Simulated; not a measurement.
# B6Fe8Zn2, PBE: a self-consistent calculation at fixed positions

Program: an electronic-structure code (development build), plane waves with its own PAW datasets. The cell is disordered. It was generated, and needn't be a real material.

## Input

Lengths are in Å, energies in eV and positions fractional. Keys for the starting density, mixing and convergence are left out.

```yaml
crystal:
  lattice:
    - [4.911889, 0.35709, 1.010155]
    - [0.030436, 5.761738, -0.4332]
    - [1.120992, -0.103161, 6.071672]
  atoms:
    - { symbol: B, position: [0.131078, 0.529225, 0.410915] }
    - { symbol: B, position: [0.548432, 0.579606, 0.727165] }
    - { symbol: Fe, position: [0.414713, 0.782463, 0.414939] }
    - { symbol: Fe, position: [0.444069, 0.192054, 0.383559] }
    - { symbol: B, position: [0.151882, 0.257648, 0.176596] }
    - { symbol: B, position: [0.495047, 0.168368, 0.705858] }
    - { symbol: Fe, position: [0.769133, 0.705761, 0.016343] }
    - { symbol: Fe, position: [0.907905, 0.970373, 0.269241] }
    - { symbol: Fe, position: [0.861364, 0.821918, 0.632315] }
    - { symbol: Fe, position: [0.77336, 0.167125, 0.979397] }
    - { symbol: Zn, position: [0.773169, 0.472303, 0.337836] }
    - { symbol: Fe, position: [0.386818, 0.942755, 0.970442] }
    - { symbol: Fe, position: [0.927335, 0.247812, 0.577143] }
    - { symbol: B, position: [0.479573, 0.461925, 0.168255] }
    - { symbol: B, position: [0.185819, 0.75258, 0.775286] }
    - { symbol: Zn, position: [0.175271, 0.430249, 0.893818] }
kpoints:
  mp_grid: { grid: [4, 3, 3], shift: [0.5, 0.0, 0.0] }
magnetization:
  spin_polarized: false
scf:
  occupations: { method: fermi_dirac }
  lower_state_search: "off"
hamiltonian:
  pseudopotentials: { kind: paw }
  xc: pbe
basis:
  ecutwfc: 420
```

## Result

- Free energy: -43408.6550 eV per cell, -2713.0409 eV per atom (its zero depends on the PAW datasets)
- Energy extrapolated to zero smearing: -43408.2774 eV per cell
- Valence electrons: 170
- k-points at the start of the run: 18
- Spin: not polarised

Electrons near each atom are the smooth valence density's integral over a sphere (radii in Å: B 1.15, Fe 1.40, Zn 1.40). The spheres may overlap, only waves up to 11 Å⁻¹ are summed, and the values aren't ionic charges.

| Atom | Electrons |
|---|---|
| B 1 | 3.04 |
| B 2 | 2.75 |
| Fe 3 | 16.06 |
| Fe 4 | 16.22 |
| B 5 | 3.03 |
| B 6 | 2.75 |
| Fe 7 | 16.24 |
| Fe 8 | 16.02 |
| Fe 9 | 16.17 |
| Fe 10 | 15.94 |
| Zn 11 | 12.31 |
| Fe 12 | 16.12 |
| Fe 13 | 16.15 |
| B 14 | 3.05 |
| B 15 | 2.94 |
| Zn 16 | 12.10 |

Long-wave Fourier components of the smooth valence density, as its integral over the cell times exp(-iG·r), in electrons:

| h k l | d, Å | Re | Im |
|---|---|---|---|
| 0 1 0 | 5.725 | 19.6 | 0.89 |
| 0 0 1 | 5.686 | -2.17 | -11.8 |
| 1 0 0 | 4.639 | 4.50 | 26.6 |
| 1 0 1 | 4.542 | 1.32 | 14.1 |
| 0 1 -1 | 4.303 | 4.58 | 9.05 |
| 0 1 1 | 3.810 | 0.44 | -0.63 |
| 1 1 0 | 3.799 | -7.24 | -3.33 |
| 1 1 1 | 3.563 | -16.1 | -3.63 |
| 1 -1 1 | 3.552 | -16.1 | -2.60 |
| 1 -1 0 | 3.437 | -2.51 | 8.55 |
| 1 0 -1 | 3.067 | -6.35 | -8.94 |
| 1 0 2 | 2.983 | 10.4 | -24.9 |
| 1 1 -1 | 2.866 | -6.05 | 10.8 |
| 0 2 0 | 2.862 | -20.2 | 8.42 |

This state isn't known to be the ground state.
